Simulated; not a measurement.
# TlS2Cr, a composed functional: a self-consistent calculation at fixed positions

Program: an electronic-structure code (development build), plane waves with its own PAW datasets. The cell is strained, with displaced atoms. It was generated, and needn't be a real material.

## Input

Lengths are in Å, energies in eV and positions fractional. Keys for the starting density, mixing and convergence are left out.

```yaml
crystal:
  lattice:
    - [3.643916, 0.000528, -0.005021]
    - [-1.821501, 3.167004, 0.005649]
    - [-1.832175, 1.062974, 7.547358]
  atoms:
    - { symbol: Tl, position: [0.208965, 0.869563, 0.443651] }
    - { symbol: S, position: [0.446058, 0.725806, 0.110788] }
    - { symbol: Cr, position: [0.029582, 0.005359, 0.038496], spin: 3.0 }
    - { symbol: S, position: [0.668712, 0.386607, 0.81779] }
kpoints:
  mp_grid: { grid: [4, 4, 1], shift: [0, 0, 0] }
magnetization:
  spin_polarized: true
scf:
  occupations: { method: fermi_dirac, width: 0.0156 }
hamiltonian:
  pseudopotentials: { kind: paw }
  xc: { exchange: pbesol, correlation: pbesol, exx: { coeff: 0.394 } }
basis:
  ecutwfc: 420
```

## Result

The hybrid ran on the mesh above. Its free energy and density were then corrected to a 6×6×3 mesh, by adding the change that a PBEsol run showed between the two meshes.

- Free energy: -16510.3062 eV per cell, -4127.5766 eV per atom (its zero depends on the PAW datasets)
- Valence electrons: 39
- k-points at the start of the run: 10
- Spin: collinear
- Total spin moment of the cell: about 2.8 μB

Electrons near each atom are the smooth valence density's integral over a sphere (radii in Å: Tl 1.40, S 1.32, Cr 1.40). The spheres may overlap, only waves up to 11 Å⁻¹ are summed, and the values aren't ionic charges. The spin moments are the program's own, from other spheres that don't overlap.

| Atom | Electrons | Spin moment, μB |
|---|---|---|
| Tl 1 | 11.15 | 0.03 |
| S 2 | 5.84 | -0.11 |
| Cr 3 | 13.81 | 2.64 |
| S 4 | 5.17 | -0.32 |

Long-wave Fourier components of the smooth valence density, as its integral over the cell times exp(-iG·r), in electrons:

| h k l | d, Å | Re | Im |
|---|---|---|---|
| 0 0 1 | 7.544 | 8.04 | -5.56 |
| 0 0 2 | 3.772 | 13.9 | -0.24 |
| 0 1 0 | 3.136 | 12.0 | 6.00 |
| 1 -1 -1 | 3.129 | 10.3 | 6.48 |
| 1 0 0 | 3.128 | 7.18 | -7.24 |
| 0 1 1 | 3.052 | 8.59 | -9.33 |
| 1 0 -1 | 3.044 | 10.3 | 7.30 |
| 1 -1 0 | 3.039 | 4.57 | -7.28 |
| 1 -1 -2 | 2.762 | -1.31 | 2.71 |
| 0 1 -1 | 2.761 | -0.80 | 1.45 |
| 1 0 1 | 2.756 | 0.12 | 2.19 |
| 0 1 2 | 2.597 | 11.3 | 2.00 |
| 1 0 -2 | 2.592 | 7.63 | -5.06 |
| 1 -1 1 | 2.586 | 11.4 | 3.07 |

This state isn't known to be the ground state.
